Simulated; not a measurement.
# PtCa, r2SCAN: a self-consistent calculation at fixed positions

Program: an electronic-structure code (development build), plane waves with its own PAW datasets. The system is an isolated atom, molecule or cluster in a periodic box.

## Input

Lengths are in Å, energies in eV and positions fractional. Keys for the starting density, mixing and convergence are left out.

```yaml
crystal:
  lattice:
    - [14.478041, 0.0, 0.0]
    - [0.0, 10.741511, 0.0]
    - [0.0, 0.0, 13.484602]
  atoms:
    - { symbol: Pt, position: [0.376647, 0.153122, 0.23037] }
    - { symbol: Ca, position: [0.55373, 0.102762, 0.437508] }
kpoints:
  mp_grid: { grid: [1, 1, 1], shift: [0.0, 0.0, 0.0] }
magnetization:
  spin_polarized: false
scf:
  occupations: { method: cold, width: 0.0557 }
  lower_state_search: "off"
hamiltonian:
  pseudopotentials: { kind: paw }
  xc: r2scan
basis:
  ecutwfc: 500
```

## Result

- Free energy: -14351.3667 eV per cell, -7175.6834 eV per atom (its zero depends on the PAW datasets)
- Energy extrapolated to zero smearing: -14351.3665 eV per cell
- Valence electrons: 28
- k-points at the start of the run: 1
- Spin: not polarised

Electrons near each atom are the smooth valence density's integral over a sphere (radii in Å: Pt 1.40, Ca 1.40). The spheres may overlap, only waves up to 11 Å⁻¹ are summed, and the values aren't ionic charges.

| Atom | Electrons |
|---|---|
| Pt 1 | 16.63 |
| Ca 2 | 8.16 |

Long-wave Fourier components of the smooth valence density, as its integral over the cell times exp(-iG·r), in electrons:

| h k l | d, Å | Re | Im |
|---|---|---|---|
| 1 0 0 | 14.478 | -21.6 | -9.50 |
| 0 0 1 | 13.485 | -6.31 | -21.3 |
| 0 1 0 | 10.742 | 17.2 | -19.8 |
| 1 0 1 | 9.868 | -4.80 | 11.5 |
| 1 0 -1 | 9.868 | 17.2 | -19.8 |
| 1 1 0 | 8.627 | -21.6 | 10.4 |
| 1 -1 0 | 8.627 | -5.48 | -19.6 |
| 0 1 1 | 8.402 | -21.1 | -9.23 |
| 0 1 -1 | 8.402 | 10.7 | 15.5 |
| 1 1 1 | 7.267 | 8.12 | 12.0 |
| 1 1 -1 | 7.267 | -3.45 | -24.1 |
| 1 -1 1 | 7.267 | -9.72 | 0.78 |
| 1 -1 -1 | 7.267 | 25.0 | 0.00 |
| 2 0 0 | 7.239 | 6.99 | 11.5 |

This state isn't known to be the ground state.
